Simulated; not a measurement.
# Rb2Au2Se2, r2SCAN: a self-consistent calculation at fixed positions

Program: an electronic-structure code (development build), plane waves with its own PAW datasets. The cell is a known structure type with other elements put in, at an estimated volume. It was generated, and needn't be a real material.

## Input

Lengths are in Å, energies in eV and positions fractional. Keys for the starting density, mixing and convergence are left out.

```yaml
crystal:
  lattice:
    - [3.427593, 4.191689, 0.0]
    - [3.427593, -4.191689, 0.0]
    - [0.0, 0.0, -6.810785]
  atoms:
    - { symbol: Rb, position: [0.3753, 0.6247, 0.75] }
    - { symbol: Rb, position: [0.6247, 0.3753, 0.25] }
    - { symbol: Au, position: [0.0, 0.0, 0.0] }
    - { symbol: Au, position: [0.0, 0.0, 0.5] }
    - { symbol: Se, position: [0.8, 0.2, 0.75] }
    - { symbol: Se, position: [0.2, 0.8, 0.25] }
kpoints:
  mp_grid: { grid: [4, 4, 3], shift: [0.5, 0.5, 0.5] }
magnetization:
  spin_polarized: false
scf:
  occupations: { method: methfessel_paxton, width: 0.1556 }
  lower_state_search: "off"
hamiltonian:
  pseudopotentials: { kind: paw }
  xc: r2scan
basis:
  ecutwfc: 500
```

## Result

- Free energy: -43844.3616 eV per cell, -7307.3936 eV per atom (its zero depends on the PAW datasets)
- Energy extrapolated to zero smearing: -43844.3616 eV per cell
- Valence electrons: 88
- k-points at the start of the run: 12
- Spin: not polarised

Electrons near each atom are the smooth valence density's integral over a sphere (radii in Å: Rb 1.40, Au 1.40, Se 1.40). The spheres may overlap, only waves up to 11 Å⁻¹ are summed, and the values aren't ionic charges.

| Atom | Electrons |
|---|---|
| Rb 1 | 7.45 |
| Rb 2 | 7.45 |
| Au 3 | 17.95 |
| Au 4 | 17.95 |
| Se 5 | 15.25 |
| Se 6 | 15.25 |

Long-wave Fourier components of the smooth valence density, as its integral over the cell times exp(-iG·r), in electrons:

| h k l | d, Å | Re | Im |
|---|---|---|---|
| 0 1 0 | 5.307 | 31.6 | 0.00 |
| 1 0 0 | 5.307 | 31.6 | 0.00 |
| 1 -1 0 | 4.192 | 8.22 | 0.00 |
| 0 1 1 | 4.186 | 16.6 | 0.00 |
| 0 1 -1 | 4.186 | -16.6 | 0.00 |
| 1 0 1 | 4.186 | -16.6 | 0.00 |
| 1 0 -1 | 4.186 | 16.6 | 0.00 |
| 1 -1 1 | 3.570 | -24.2 | 0.00 |
| 1 -1 -1 | 3.570 | 24.2 | 0.00 |
| 1 1 0 | 3.428 | 59.0 | 0.00 |
| 0 0 2 | 3.405 | -7.40 | 0.00 |
| 0 1 2 | 2.866 | 21.7 | 0.00 |
| 0 1 -2 | 2.866 | 21.7 | 0.00 |
| 1 0 2 | 2.866 | 21.7 | 0.00 |

This state isn't known to be the ground state.
